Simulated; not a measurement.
# Pt8Gd4, r2SCAN +U: a self-consistent calculation at fixed positions

Program: an electronic-structure code (development build), plane waves with its own PAW datasets. The cell matches entry 1522996 of the Crystallography Open Database, at 0.974 times its volume per atom.

## Input

Lengths are in Å, energies in eV and positions fractional. Keys for the starting density, mixing and convergence are left out.

```yaml
crystal:
  lattice:
    - [0.0, 3.78353521, 3.78353521]
    - [7.56707041, 0.0, 7.56707041]
    - [3.78353521, 3.78353521, 0.0]
  atoms:
    - { symbol: Pt, position: [0.625, 0.3125, 0.625] }
    - { symbol: Pt, position: [0.625, 0.8125, 0.625] }
    - { symbol: Pt, position: [0.125, 0.3125, 0.625] }
    - { symbol: Pt, position: [0.125, 0.8125, 0.625] }
    - { symbol: Pt, position: [0.625, 0.3125, 0.125] }
    - { symbol: Pt, position: [0.625, 0.8125, 0.125] }
    - { symbol: Pt, position: [0.625, 0.0625, 0.625] }
    - { symbol: Pt, position: [0.625, 0.5625, 0.625] }
    - { symbol: Gd, position: [0.0, 0.0, 0.0], spin: 7.0 }
    - { symbol: Gd, position: [0.0, 0.5, 0.0], spin: 7.0 }
    - { symbol: Gd, position: [0.25, 0.125, 0.25], spin: 7.0 }
    - { symbol: Gd, position: [0.25, 0.625, 0.25], spin: 7.0 }
kpoints:
  mp_grid: { grid: [4, 2, 4], shift: [0.0, 0.0, 0.0] }
magnetization:
  spin_polarized: true
scf:
  occupations: { method: fermi_dirac }
hamiltonian:
  pseudopotentials: { kind: paw }
  xc: r2scan
  hubbard:
    projectors: all-electron-ortho-atomic
    sites: [{ species: Gd, l: f, u_eff: 2.1 }]
basis:
  ecutwfc: 500
```

## Result

- Free energy: -137692.6745 eV per cell, -11474.3895 eV per atom (its zero depends on the PAW datasets)
- Energy extrapolated to zero smearing: -137692.5906 eV per cell
- Valence electrons: 216
- k-points at the start of the run: 8
- Spin: collinear

Electrons near each atom are the smooth valence density's integral over a sphere (radii in Å: Pt 1.40, Gd 1.40). The spheres may overlap, only waves up to 11 Å⁻¹ are summed, and the values aren't ionic charges. The spin moments are the program's own, from other spheres that don't overlap.

| Atom | Electrons | Spin moment, μB |
|---|---|---|
| Pt 1 | 17.25 | -0.06 |
| Pt 2 | 17.25 | -0.06 |
| Pt 3 | 17.25 | -0.06 |
| Pt 4 | 17.25 | -0.06 |
| Pt 5 | 17.25 | -0.06 |
| Pt 6 | 17.25 | -0.06 |
| Pt 7 | 17.25 | -0.06 |
| Pt 8 | 17.25 | -0.06 |
| Gd 9 | 15.76 | 7.18 |
| Gd 10 | 15.76 | 7.18 |
| Gd 11 | 15.76 | 7.18 |
| Gd 12 | 15.76 | 7.18 |

Long-wave Fourier components of the smooth valence density, as its integral over the cell times exp(-iG·r), in electrons:

| h k l | d, Å | Re | Im |
|---|---|---|---|
| 1 0 0 | 4.369 | -13.0 | 13.0 |
| 0 0 1 | 4.369 | -13.0 | 13.0 |
| 1 2 1 | 4.369 | -13.0 | -13.0 |
| 0 2 0 | 4.369 | -13.0 | 13.0 |
| 1 0 -1 | 2.675 | 37.0 | 0.00 |
| 2 2 1 | 2.675 | 37.0 | 0.00 |
| 1 2 2 | 2.675 | 37.0 | 0.00 |
| 1 -2 0 | 2.675 | 37.0 | 0.00 |
| 0 2 -1 | 2.675 | 37.0 | 0.00 |
| 1 4 1 | 2.675 | 37.0 | 0.00 |
| 0 2 2 | 2.282 | 37.9 | 37.9 |
| 2 2 0 | 2.282 | 37.9 | 37.9 |
| 2 2 2 | 2.282 | 37.9 | -37.9 |
| 2 4 1 | 2.282 | 37.9 | -37.9 |

This state isn't known to be the ground state.
